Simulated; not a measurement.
# H8N4Li4, a composed functional: a self-consistent calculation at fixed positions

Program: an electronic-structure code (development build), plane waves with its own PAW datasets. The cell is strained, with displaced atoms. It was generated, and needn't be a real material.

## Input

Lengths are in Å, energies in eV and positions fractional. Keys for the starting density, mixing and convergence are left out.

```yaml
crystal:
  lattice:
    - [0.01384, 5.157537, 0.04426]
    - [5.134283, 0.01384, -0.023066]
    - [2.597599, 2.540523, -5.216473]
  atoms:
    - { symbol: H, position: [0.480838, 0.505417, 0.757411] }
    - { symbol: H, position: [0.483563, 0.244347, 0.243627] }
    - { symbol: H, position: [0.750182, 0.725324, 0.774073] }
    - { symbol: H, position: [0.263069, 0.514698, 0.241352] }
    - { symbol: "N", position: [0.3592, 0.33276, 0.782817] }
    - { symbol: "N", position: [0.65179, 0.125079, 0.231616] }
    - { symbol: "N", position: [0.864381, 0.881223, 0.771322] }
    - { symbol: "N", position: [0.115124, 0.640012, 0.234642] }
    - { symbol: Li, position: [0.999308, 0.002821, 0.009052] }
    - { symbol: Li, position: [0.747793, 0.247858, 0.494142] }
    - { symbol: Li, position: [0.512443, 0.997272, 0.981641] }
    - { symbol: Li, position: [0.991783, 0.49313, 0.012692] }
    - { symbol: H, position: [0.295213, 0.425645, 0.62322] }
    - { symbol: H, position: [0.577907, 0.925398, 0.37478] }
    - { symbol: H, position: [0.053166, 0.946513, 0.634347] }
    - { symbol: H, position: [0.039125, 0.689755, 0.376241] }
kpoints:
  mp_grid: { grid: [4, 4, 4], shift: [0.5, 0.5, 0.5] }
magnetization:
  spin_polarized: false
scf:
  occupations: { method: gaussian, width: 0.0119 }
  lower_state_search: "off"
hamiltonian:
  pseudopotentials: { kind: paw }
  xc:
    exchange: { pbe: { weight: 1.0, kappa: 1.073, mu: 0.123 } }
    correlation: pbe
basis:
  ecutwfc: 420
```

## Result

- Free energy: -2453.7640 eV per cell, -153.3602 eV per atom (its zero depends on the PAW datasets)
- Energy extrapolated to zero smearing: -2453.7640 eV per cell
- Valence electrons: 40
- k-points at the start of the run: 32
- Spin: not polarised

Electrons near each atom are the smooth valence density's integral over a sphere (radii in Å: H 0.66, N 1.02, Li 1.40). The spheres may overlap, only waves up to 11 Å⁻¹ are summed, and the values aren't ionic charges.

| Atom | Electrons |
|---|---|
| H 1 | 0.99 |
| H 2 | 0.90 |
| H 3 | 1.03 |
| H 4 | 1.00 |
| N 5 | 5.17 |
| N 6 | 5.24 |
| N 7 | 5.35 |
| N 8 | 5.32 |
| Li 9 | 3.24 |
| Li 10 | 2.86 |
| Li 11 | 3.16 |
| Li 12 | 3.03 |
| H 13 | 0.82 |
| H 14 | 1.01 |
| H 15 | 1.09 |
| H 16 | 1.05 |

Long-wave Fourier components of the smooth valence density, as its integral over the cell times exp(-iG·r), in electrons:

| h k l | d, Å | Re | Im |
|---|---|---|---|
| 0 0 1 | 5.226 | 5.48 | -0.21 |
| 1 0 0 | 4.657 | 2.28 | 2.33 |
| 0 1 1 | 4.625 | 2.40 | 2.04 |
| 1 0 1 | 4.593 | 1.95 | -2.35 |
| 0 1 0 | 4.592 | 2.68 | -1.99 |
| 1 1 1 | 3.648 | -2.89 | -0.55 |
| 1 -1 0 | 3.628 | -2.84 | 0.10 |
| 1 -1 -1 | 3.007 | 0.28 | -16.0 |
| 1 1 0 | 3.000 | -0.80 | 16.2 |
| 1 1 2 | 2.983 | -0.24 | -16.5 |
| 1 -1 1 | 2.955 | 0.66 | 15.9 |
| 1 0 -1 | 2.910 | 1.48 | -0.61 |
| 0 1 2 | 2.895 | 1.53 | -1.20 |
| 0 1 -1 | 2.871 | 1.45 | 0.44 |

This state isn't known to be the ground state.
